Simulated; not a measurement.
# Se4Pt2S, PBE: a self-consistent calculation at fixed positions

Program: an electronic-structure code (development build), plane waves with its own PAW datasets. The cell is a crystal's, with a point defect. It was generated, and needn't be a real material.

## Input

Lengths are in Å, energies in eV and positions fractional. Keys for the starting density, mixing and convergence are left out.

```yaml
crystal:
  lattice:
    - [5.111886, 2.958787, 0.017471]
    - [-1.72331, 2.992299, -0.011441]
    - [-1.685252, 0.993467, 6.76991]
  atoms:
    - { symbol: Se, position: [0.391761, 0.860376, 0.255824] }
    - { symbol: Se, position: [0.871194, 0.349173, 0.256328] }
    - { symbol: Pt, position: [0.167654, 0.52577, 0.025978] }
    - { symbol: Pt, position: [0.677339, 0.015147, 0.9803] }
    - { symbol: Se, position: [0.283703, 0.097446, 0.755525] }
    - { symbol: Se, position: [0.791089, 0.603043, 0.78359] }
    - { symbol: S, position: [0.501359, 0.227746, 0.480069] }
kpoints:
  mp_grid: { grid: [3, 5, 3], shift: [0.0, 0.5, 0.5] }
magnetization:
  spin_polarized: false
scf:
  occupations: { method: methfessel_paxton, width: 0.1392 }
  lower_state_search: "off"
hamiltonian:
  pseudopotentials: { kind: paw }
  xc: pbe
total_charge: -1
basis:
  ecutwfc: 420
```

## Result

- Free energy: -47809.1978 eV per cell, -6829.8854 eV per atom (its zero depends on the PAW datasets)
- Energy extrapolated to zero smearing: -47809.1946 eV per cell
- Valence electrons: 107
- k-points at the start of the run: 23
- Spin: not polarised

Electrons near each atom are the smooth valence density's integral over a sphere (radii in Å: Se 1.40, Pt 1.40, S 1.32). The spheres may overlap, only waves up to 11 Å⁻¹ are summed, and the values aren't ionic charges.

| Atom | Electrons |
|---|---|
| Se 1 | 15.28 |
| Se 2 | 15.02 |
| Pt 3 | 17.17 |
| Pt 4 | 17.26 |
| Se 5 | 15.05 |
| Se 6 | 15.32 |
| S 7 | 5.47 |

Long-wave Fourier components of the smooth valence density, as its integral over the cell times exp(-iG·r), in electrons:

| h k l | d, Å | Re | Im |
|---|---|---|---|
| 0 0 1 | 6.778 | 29.4 | -1.57 |
| 1 0 0 | 5.850 | -4.47 | 1.67 |
| 1 0 -1 | 4.766 | 7.52 | 2.38 |
| 1 0 1 | 4.154 | 3.33 | 2.62 |
| 0 0 2 | 3.389 | -19.4 | 7.19 |
| 0 1 0 | 3.352 | 1.38 | -2.43 |
| 0 1 1 | 3.341 | -2.47 | 8.14 |
| 1 0 -2 | 3.126 | 7.91 | 3.29 |
| 1 1 0 | 2.953 | -22.2 | -12.6 |
| 1 -1 -1 | 2.943 | -32.9 | -12.5 |
| 2 0 0 | 2.925 | -26.7 | 13.1 |
| 1 -1 0 | 2.865 | -24.9 | -1.35 |
| 1 1 1 | 2.861 | -15.6 | -1.32 |
| 2 0 -1 | 2.832 | -26.8 | 4.02 |

This state isn't known to be the ground state.
